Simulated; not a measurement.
# Br4S4Hg6, r2SCAN: a self-consistent calculation at fixed positions

Program: an electronic-structure code (development build), plane waves with its own PAW datasets. The cell is a known structure type with other elements put in, at an estimated volume. It was generated, and needn't be a real material.

## Input

Lengths are in Å, energies in eV and positions fractional. Keys for the starting density, mixing and convergence are left out.

```yaml
crystal:
  lattice:
    - [-4.531184, 4.531184, 4.531184]
    - [4.531184, -4.531184, 4.531184]
    - [4.531184, 4.531184, -4.531184]
  atoms:
    - { symbol: Br, position: [0.044, 0.044, 0.044] }
    - { symbol: Br, position: [0.5, 0.0, 0.456] }
    - { symbol: Br, position: [0.456, 0.5, 0.0] }
    - { symbol: Br, position: [0.0, 0.456, 0.5] }
    - { symbol: S, position: [0.536, 0.536, 0.536] }
    - { symbol: S, position: [0.5, 0.0, 0.964] }
    - { symbol: S, position: [0.964, 0.5, 0.0] }
    - { symbol: S, position: [0.0, 0.964, 0.5] }
    - { symbol: Hg, position: [0.25, 0.548, 0.298] }
    - { symbol: Hg, position: [0.75, 0.952, 0.202] }
    - { symbol: Hg, position: [0.298, 0.25, 0.548] }
    - { symbol: Hg, position: [0.202, 0.75, 0.952] }
    - { symbol: Hg, position: [0.548, 0.298, 0.25] }
    - { symbol: Hg, position: [0.952, 0.202, 0.75] }
kpoints:
  mp_grid: { grid: [3, 3, 3], shift: [0.5, 0.5, 0.5] }
magnetization:
  spin_polarized: false
scf:
  occupations: { method: fermi_dirac }
  lower_state_search: "off"
hamiltonian:
  pseudopotentials: { kind: paw }
  xc: r2scan
basis:
  ecutwfc: 500
```

## Result

- Free energy: -97767.1816 eV per cell, -6983.3701 eV per atom (its zero depends on the PAW datasets)
- Energy extrapolated to zero smearing: -97767.1816 eV per cell
- Valence electrons: 172
- k-points at the start of the run: 4
- Spin: not polarised

Electrons near each atom are the smooth valence density's integral over a sphere (radii in Å: Br 1.40, S 1.32, Hg 1.40). The spheres may overlap, only waves up to 11 Å⁻¹ are summed, and the values aren't ionic charges.

| Atom | Electrons |
|---|---|
| Br 1 | 6.10 |
| Br 2 | 6.10 |
| Br 3 | 6.10 |
| Br 4 | 6.10 |
| S 5 | 5.32 |
| S 6 | 5.32 |
| S 7 | 5.32 |
| S 8 | 5.32 |
| Hg 9 | 18.57 |
| Hg 10 | 18.57 |
| Hg 11 | 18.57 |
| Hg 12 | 18.57 |
| Hg 13 | 18.57 |
| Hg 14 | 18.57 |

Long-wave Fourier components of the smooth valence density, as the integral over the cell of the density times exp(-iG·r), in electrons:

| h k l | d, Å | Re | Im |
|---|---|---|---|
| 0 0 1 | 6.408 | 0.00 | -24.2 |
| 0 1 0 | 6.408 | 0.00 | -24.2 |
| 0 1 -1 | 6.408 | 0.00 | 24.2 |
| 1 0 0 | 6.408 | 0.00 | -24.2 |
| 1 0 -1 | 6.408 | 0.00 | -24.2 |
| 1 -1 0 | 6.408 | 0.00 | 24.2 |
| 1 1 -1 | 4.531 | -24.0 | 0.00 |
| 1 -1 1 | 4.531 | -24.0 | 0.00 |
| 1 -1 -1 | 4.531 | -24.0 | 0.00 |
| 0 1 1 | 3.700 | 15.3 | 32.6 |
| 0 1 -2 | 3.700 | 15.3 | 32.6 |
| 1 0 1 | 3.700 | 15.3 | 32.6 |
| 1 0 -2 | 3.700 | -15.3 | -32.6 |
| 1 -2 0 | 3.700 | 15.3 | 32.6 |

This state isn't known to be the ground state.
